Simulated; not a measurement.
# Sn2Ca6H4, a composed functional: a self-consistent calculation at fixed positions

Program: an electronic-structure code (development build), plane waves with its own PAW datasets. The cell is strained, with displaced atoms. It was generated, and needn't be a real material.

## Input

Lengths are in Å, energies in eV and positions fractional. Keys for the starting density, mixing and convergence are left out.

```yaml
crystal:
  lattice:
    - [4.298874, 5.524474, -0.012722]
    - [4.307458, -5.531167, 0.008033]
    - [0.00276, 0.009528, -5.076686]
  atoms:
    - { symbol: Sn, position: [0.62089, 0.346596, 0.750631] }
    - { symbol: Sn, position: [0.29234, 0.713379, 0.325534] }
    - { symbol: Ca, position: [0.114651, 0.862011, 0.798285] }
    - { symbol: Ca, position: [0.940141, 0.080395, 0.241974] }
    - { symbol: Ca, position: [0.589147, 0.831817, 0.748022] }
    - { symbol: Ca, position: [0.441156, 0.162794, 0.233346] }
    - { symbol: Ca, position: [0.7696, 0.586484, 0.231272] }
    - { symbol: Ca, position: [0.167964, 0.37885, 0.794202] }
    - { symbol: H, position: [0.163843, 0.162869, 0.027879] }
    - { symbol: H, position: [0.859591, 0.887992, 0.485675] }
    - { symbol: H, position: [0.875006, 0.854502, 0.989612] }
    - { symbol: H, position: [0.129498, 0.146318, 0.484151] }
kpoints:
  mp_grid: { grid: [3, 3, 4], shift: [0.5, 0.0, 0.5] }
magnetization:
  spin_polarized: false
scf:
  occupations: { method: fermi_dirac }
  lower_state_search: "off"
hamiltonian:
  pseudopotentials: { kind: paw }
  xc: { exchange: r2scan, correlation: pbesol }
basis:
  ecutwfc: 500
```

## Result

- Free energy: -23116.7974 eV per cell, -1926.3998 eV per atom (its zero depends on the PAW datasets)
- Energy extrapolated to zero smearing: -23116.7964 eV per cell
- Valence electrons: 92
- k-points at the start of the run: 18
- Spin: not polarised

Electrons near each atom are the smooth valence density's integral over a sphere (radii in Å: Sn 1.40, Ca 1.40, H 0.66). The spheres may overlap, only waves up to 11 Å⁻¹ are summed, and the values aren't ionic charges.

| Atom | Electrons |
|---|---|
| Sn 1 | 12.43 |
| Sn 2 | 12.41 |
| Ca 3 | 8.55 |
| Ca 4 | 8.85 |
| Ca 5 | 8.44 |
| Ca 6 | 8.52 |
| Ca 7 | 8.46 |
| Ca 8 | 8.48 |
| H 9 | 0.78 |
| H 10 | 0.73 |
| H 11 | 0.76 |
| H 12 | 0.74 |

Long-wave Fourier components of the smooth valence density, as its integral over the cell times exp(-iG·r), in electrons:

| h k l | d, Å | Re | Im |
|---|---|---|---|
| 0 1 0 | 6.796 | 0.66 | 2.74 |
| 1 0 0 | 6.786 | -5.44 | -3.60 |
| 1 -1 0 | 5.528 | 0.83 | -7.27 |
| 0 0 1 | 5.077 | 1.17 | 0.38 |
| 1 1 0 | 4.303 | 11.5 | -0.61 |
| 1 0 1 | 4.071 | 0.52 | -1.70 |
| 0 1 -1 | 4.070 | -4.44 | 0.17 |
| 0 1 1 | 4.064 | 5.83 | -9.64 |
| 1 0 -1 | 4.059 | 6.28 | 5.81 |
| 1 -1 1 | 3.746 | 4.84 | -2.08 |
| 1 -1 -1 | 3.732 | 4.65 | -5.91 |
| 0 2 0 | 3.398 | -12.7 | 5.97 |
| 2 0 0 | 3.393 | -4.70 | -11.4 |
| 1 -2 0 | 3.390 | 12.7 | 12.1 |

This state isn't known to be the ground state.
